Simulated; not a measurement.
# B2Se4, a composed functional: a self-consistent calculation at fixed positions

Program: an electronic-structure code (development build), plane waves with its own PAW datasets. The cell is a known structure type with other elements put in, then strained and with its atoms displaced. It was generated, and needn't be a real material.

## Input

Lengths are in Å, energies in eV and positions fractional. Keys for the starting density, mixing and convergence are left out.

```yaml
crystal:
  lattice:
    - [3.115482, 2.793782, 0.001679]
    - [3.104433, -2.781461, -0.000944]
    - [-0.001016, -0.004047, -8.623245]
  atoms:
    - { symbol: B, position: [0.013873, 0.014157, 0.991911] }
    - { symbol: B, position: [0.502191, 0.509111, 0.493482] }
    - { symbol: Se, position: [0.238346, 0.779426, 0.869608] }
    - { symbol: Se, position: [0.278095, 0.736838, 0.381098] }
    - { symbol: Se, position: [0.781619, 0.225653, 0.123588] }
    - { symbol: Se, position: [0.733054, 0.277763, 0.63191] }
kpoints:
  mp_grid: { grid: [4, 4, 2], shift: [0.5, 0.0, 0.5] }
magnetization:
  spin_polarized: false
scf:
  occupations: { method: fermi_dirac }
  lower_state_search: "off"
hamiltonian:
  pseudopotentials: { kind: paw }
  xc: { exchange: pbe, correlation: pbe }
basis:
  ecutwfc: 420
```

## Result

- Free energy: -22183.8228 eV per cell, -3697.3038 eV per atom (its zero depends on the PAW datasets)
- Energy extrapolated to zero smearing: -22183.7259 eV per cell
- Valence electrons: 70
- k-points at the start of the run: 16
- Spin: not polarised

Electrons near each atom are the smooth valence density's integral over a sphere (radii in Å: B 1.15, Se 1.40). The spheres may overlap, only waves up to 11 Å⁻¹ are summed, and the values aren't ionic charges.

| Atom | Electrons |
|---|---|
| B 1 | 3.75 |
| B 2 | 3.84 |
| Se 3 | 15.27 |
| Se 4 | 15.39 |
| Se 5 | 15.24 |
| Se 6 | 15.13 |

Long-wave Fourier components of the smooth valence density, as its integral over the cell times exp(-iG·r), in electrons:

| h k l | d, Å | Re | Im |
|---|---|---|---|
| 0 0 1 | 8.623 | -0.20 | 1.35 |
| 0 0 2 | 4.312 | 3.33 | 0.35 |
| 1 0 0 | 4.160 | -0.16 | -0.26 |
| 0 1 0 | 4.143 | 1.02 | 0.06 |
| 1 0 -1 | 3.748 | 8.23 | 1.07 |
| 1 0 1 | 3.745 | 8.58 | 0.32 |
| 0 1 1 | 3.735 | 8.56 | -1.87 |
| 0 1 -1 | 3.734 | 8.71 | -1.13 |
| 1 1 0 | 3.110 | 47.1 | -3.89 |
| 1 0 -2 | 2.995 | -42.9 | 1.16 |
| 1 0 2 | 2.992 | 42.7 | -3.04 |
| 0 1 2 | 2.988 | -42.7 | 2.14 |
| 0 1 -2 | 2.987 | 42.7 | -0.50 |
| 1 1 -1 | 2.926 | -0.55 | -0.96 |

This state isn't known to be the ground state.
